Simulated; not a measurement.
# Yb6Cl4P6, r2SCAN: a self-consistent calculation at fixed positions

Program: an electronic-structure code (development build), plane waves with its own PAW datasets. The cell is a known structure type with other elements put in, at an estimated volume. It was generated, and needn't be a real material.

## Input

Lengths are in Å, energies in eV and positions fractional. Keys for the starting density, mixing and convergence are left out.

```yaml
crystal:
  lattice:
    - [0.0, 4.122378, 0.0]
    - [8.656802, -2.061189, 0.0]
    - [1.478348, 0.0, -10.195974]
  atoms:
    - { symbol: Yb, position: [0.38276, 0.76552, 0.49116] }
    - { symbol: Yb, position: [0.61724, 0.23448, 0.50884] }
    - { symbol: Yb, position: [0.68382, 0.36764, 0.85206] }
    - { symbol: Yb, position: [0.31618, 0.63236, 0.14794] }
    - { symbol: Yb, position: [0.46772, 0.93544, 0.83106] }
    - { symbol: Yb, position: [0.53228, 0.06456, 0.16894] }
    - { symbol: Cl, position: [0.77366, 0.54732, 0.6072] }
    - { symbol: Cl, position: [0.22634, 0.45268, 0.3928] }
    - { symbol: P, position: [0.0701, 0.1402, 0.95568] }
    - { symbol: P, position: [0.9299, 0.8598, 0.04432] }
    - { symbol: Cl, position: [0.299, 0.598, 0.87255] }
    - { symbol: Cl, position: [0.701, 0.402, 0.12745] }
    - { symbol: P, position: [0.97609, 0.95218, 0.61666] }
    - { symbol: P, position: [0.02391, 0.04782, 0.38334] }
    - { symbol: P, position: [0.09574, 0.19148, 0.71862] }
    - { symbol: P, position: [0.90426, 0.80852, 0.28138] }
kpoints:
  mp_grid: { grid: [5, 2, 2], shift: [0.5, 0.5, 0.0] }
magnetization:
  spin_polarized: false
scf:
  occupations: { method: gaussian, width: 0.0814 }
  lower_state_search: standard
hamiltonian:
  pseudopotentials: { kind: paw }
  xc: r2scan
basis:
  ecutwfc: 500
```

## Result

- Free energy: -91749.2069 eV per cell, -5734.3254 eV per atom (its zero depends on the PAW datasets)
- Energy extrapolated to zero smearing: -91749.1872 eV per cell
- Valence electrons: 202
- k-points at the start of the run: 10
- Spin: not polarised

Electrons near each atom are the smooth valence density's integral over a sphere (radii in Å: Yb 1.40, Cl 1.28, P 1.39). The spheres may overlap, only waves up to 11 Å⁻¹ are summed, and the values aren't ionic charges.

| Atom | Electrons |
|---|---|
| Yb 1 | 21.98 |
| Yb 2 | 21.98 |
| Yb 3 | 22.02 |
| Yb 4 | 22.02 |
| Yb 5 | 22.01 |
| Yb 6 | 22.01 |
| Cl 7 | 6.28 |
| Cl 8 | 6.28 |
| P 9 | 4.57 |
| P 10 | 4.57 |
| Cl 11 | 6.27 |
| Cl 12 | 6.27 |
| P 13 | 4.51 |
| P 14 | 4.51 |
| P 15 | 4.55 |
| P 16 | 4.55 |

Long-wave Fourier components of the smooth valence density, as its integral over the cell times exp(-iG·r), in electrons:

| h k l | d, Å | Re | Im |
|---|---|---|---|
| 0 0 1 | 10.196 | 3.10 | 0.00 |
| 0 1 0 | 8.567 | 9.98 | 0.00 |
| 0 1 1 | 7.078 | 12.3 | 0.00 |
| 0 1 -1 | 6.140 | -14.7 | 0.00 |
| 0 0 2 | 5.098 | 9.90 | 0.00 |
| 0 1 2 | 4.686 | 2.06 | 0.00 |
| 0 2 0 | 4.284 | -4.01 | 0.00 |
| 0 2 1 | 4.169 | -0.91 | 0.00 |
| 0 1 -2 | 4.128 | -16.6 | 0.00 |
| 1 0 0 | 4.008 | -66.4 | 0.00 |
| 1 -1 0 | 4.008 | -66.4 | 0.00 |
| 1 0 1 | 3.773 | -20.8 | 0.00 |
| 1 -1 -1 | 3.773 | -20.8 | 0.00 |
| 0 2 -1 | 3.761 | 79.2 | 0.00 |

This state isn't known to be the ground state.
